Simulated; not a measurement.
# B3BiO6, HSE06: a self-consistent calculation at fixed positions

Program: an electronic-structure code (development build), plane waves with its own PAW datasets. The cell is strained, with displaced atoms. It was generated, and needn't be a real material.

## Input

Lengths are in Å, energies in eV and positions fractional. Keys for the starting density, mixing and convergence are left out.

```yaml
crystal:
  lattice:
    - [3.825114, 2.650958, -0.082498]
    - [3.630033, -2.372929, -0.103705]
    - [1.99984, 0.041844, -6.545374]
  atoms:
    - { symbol: B, position: [0.70818, 0.28379, 0.512661] }
    - { symbol: B, position: [0.31618, 0.188526, 0.295296] }
    - { symbol: B, position: [0.814395, 0.708712, 0.683282] }
    - { symbol: Bi, position: [0.013576, 0.019188, 0.98076] }
    - { symbol: O, position: [0.378212, 0.280239, 0.456319] }
    - { symbol: O, position: [0.657956, 0.615705, 0.570512] }
    - { symbol: O, position: [0.490311, 0.092313, 0.110333] }
    - { symbol: O, position: [0.912418, 0.478095, 0.864882] }
    - { symbol: O, position: [0.77618, 0.02463, 0.712194] }
    - { symbol: O, position: [0.981283, 0.226437, 0.313742] }
kpoints:
  mp_grid: { grid: [3, 3, 2], shift: [0, 0, 0] }
magnetization:
  spin_polarized: false
scf:
  occupations: { method: gaussian, width: 0.0383 }
hamiltonian:
  pseudopotentials: { kind: paw }
  xc: hse06
basis:
  ecutwfc: 420
```

## Result

The hybrid ran on the mesh above. Its free energy and density were then corrected to a 4×5×3 mesh, by adding the change that a PBE run showed between the two meshes.

- Free energy: -16275.7616 eV per cell, -1627.5762 eV per atom (its zero depends on the PAW datasets)
- Valence electrons: 60
- k-points at the start of the run: 10
- Spin: not polarised

Electrons near each atom are the smooth valence density's integral over a sphere (radii in Å: B 1.15, Bi 1.40, O 0.95). The spheres may overlap, only waves up to 11 Å⁻¹ are summed, and the values aren't ionic charges.

| Atom | Electrons |
|---|---|
| B 1 | 3.80 |
| B 2 | 4.78 |
| B 3 | 4.94 |
| Bi 4 | 12.86 |
| O 5 | 5.86 |
| O 6 | 5.95 |
| O 7 | 5.84 |
| O 8 | 6.00 |
| O 9 | 5.99 |
| O 10 | 5.85 |

Long-wave Fourier components of the smooth valence density, as the integral over the cell of the density times exp(-iG·r), in electrons:

| h k l | d, Å | Re | Im |
|---|---|---|---|
| 0 0 1 | 6.493 | 2.45 | 3.31 |
| 1 0 0 | 4.241 | 8.32 | 9.73 |
| 0 1 0 | 3.949 | 9.74 | -13.7 |
| 1 0 1 | 3.886 | 0.71 | 1.96 |
| 0 1 1 | 3.692 | 2.09 | -2.06 |
| 1 1 1 | 3.618 | 3.37 | 0.94 |
| 1 1 0 | 3.530 | -1.36 | -3.05 |
| 1 0 -1 | 3.290 | 22.2 | -6.71 |
| 0 0 2 | 3.247 | 7.36 | 1.64 |
| 0 1 -1 | 3.126 | 19.9 | 4.47 |
| 1 1 2 | 2.887 | 9.87 | 0.48 |
| 1 0 2 | 2.837 | 2.83 | 7.85 |
| 0 1 2 | 2.773 | 7.57 | -5.24 |
| 1 1 -1 | 2.757 | 5.19 | -2.10 |

This state isn't known to be the ground state.
